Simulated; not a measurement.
# Si4Lu2Pt4, LDA: a self-consistent calculation at fixed positions

Program: an electronic-structure code (development build), plane waves with its own PAW datasets. The cell is strained, with displaced atoms. It was generated, and needn't be a real material.

## Input

Lengths are in Å, energies in eV and positions fractional. Keys for the starting density, mixing and convergence are left out.

```yaml
crystal:
  lattice:
    - [-1.885213, 5.963587, 5.175889]
    - [4.10981, 0.116267, -0.00388]
    - [2.117747, 1.875281, -4.940908]
  atoms:
    - { symbol: Si, position: [0.186186, 0.363725, 0.453738] }
    - { symbol: Si, position: [0.679829, 0.379814, 0.938764] }
    - { symbol: Si, position: [0.309577, 0.638578, 0.040633] }
    - { symbol: Si, position: [0.818054, 0.634606, 0.552123] }
    - { symbol: Lu, position: [0.992059, 0.998193, 0.001911] }
    - { symbol: Lu, position: [0.496412, 0.999999, 0.497142] }
    - { symbol: Pt, position: [0.387319, 0.254282, 0.873905] }
    - { symbol: Pt, position: [0.862549, 0.242264, 0.367712] }
    - { symbol: Pt, position: [0.129274, 0.773689, 0.614731] }
    - { symbol: Pt, position: [0.628706, 0.744507, 0.136052] }
kpoints:
  mp_grid: { grid: [3, 5, 4], shift: [0.0, 0.5, 0.0] }
magnetization:
  spin_polarized: false
scf:
  occupations: { method: gaussian, width: 0.2355 }
  lower_state_search: "off"
hamiltonian:
  pseudopotentials: { kind: paw }
  xc: lda
basis:
  ecutwfc: 420
```

## Result

- Free energy: -80408.5939 eV per cell, -8040.8594 eV per atom (its zero depends on the PAW datasets)
- Energy extrapolated to zero smearing: -80408.5192 eV per cell
- Valence electrons: 138
- k-points at the start of the run: 31
- Spin: not polarised

Electrons near each atom are the smooth valence density's integral over a sphere (radii in Å: Si 1.40, Lu 1.40, Pt 1.40). The spheres may overlap, only waves up to 11 Å⁻¹ are summed, and the values aren't ionic charges.

| Atom | Electrons |
|---|---|
| Si 1 | 4.23 |
| Si 2 | 4.38 |
| Si 3 | 4.16 |
| Si 4 | 4.33 |
| Lu 5 | 22.87 |
| Lu 6 | 22.89 |
| Pt 7 | 17.61 |
| Pt 8 | 17.58 |
| Pt 9 | 17.61 |
| Pt 10 | 17.59 |

Long-wave Fourier components of the smooth valence density, as its integral over the cell times exp(-iG·r), in electrons:

| h k l | d, Å | Re | Im |
|---|---|---|---|
| 1 0 0 | 7.430 | -1.84 | 2.29 |
| 1 0 -1 | 4.991 | -17.5 | 2.88 |
| 0 0 1 | 4.928 | -1.03 | -2.03 |
| 1 -1 -1 | 3.802 | 31.9 | 1.01 |
| 0 1 0 | 3.790 | 35.5 | 0.23 |
| 2 0 0 | 3.715 | 32.0 | 2.41 |
| 0 1 1 | 3.646 | -1.50 | -0.98 |
| 2 0 -1 | 3.644 | 3.55 | 0.29 |
| 1 0 1 | 3.570 | 34.6 | 1.40 |
| 1 -1 0 | 3.477 | 0.99 | -2.07 |
| 1 1 0 | 3.284 | 3.26 | 0.93 |
| 2 -1 -1 | 3.173 | 1.24 | 3.38 |
| 1 1 1 | 2.917 | -4.34 | 2.57 |
| 2 -1 0 | 2.752 | -4.21 | 2.40 |

This state isn't known to be the ground state.
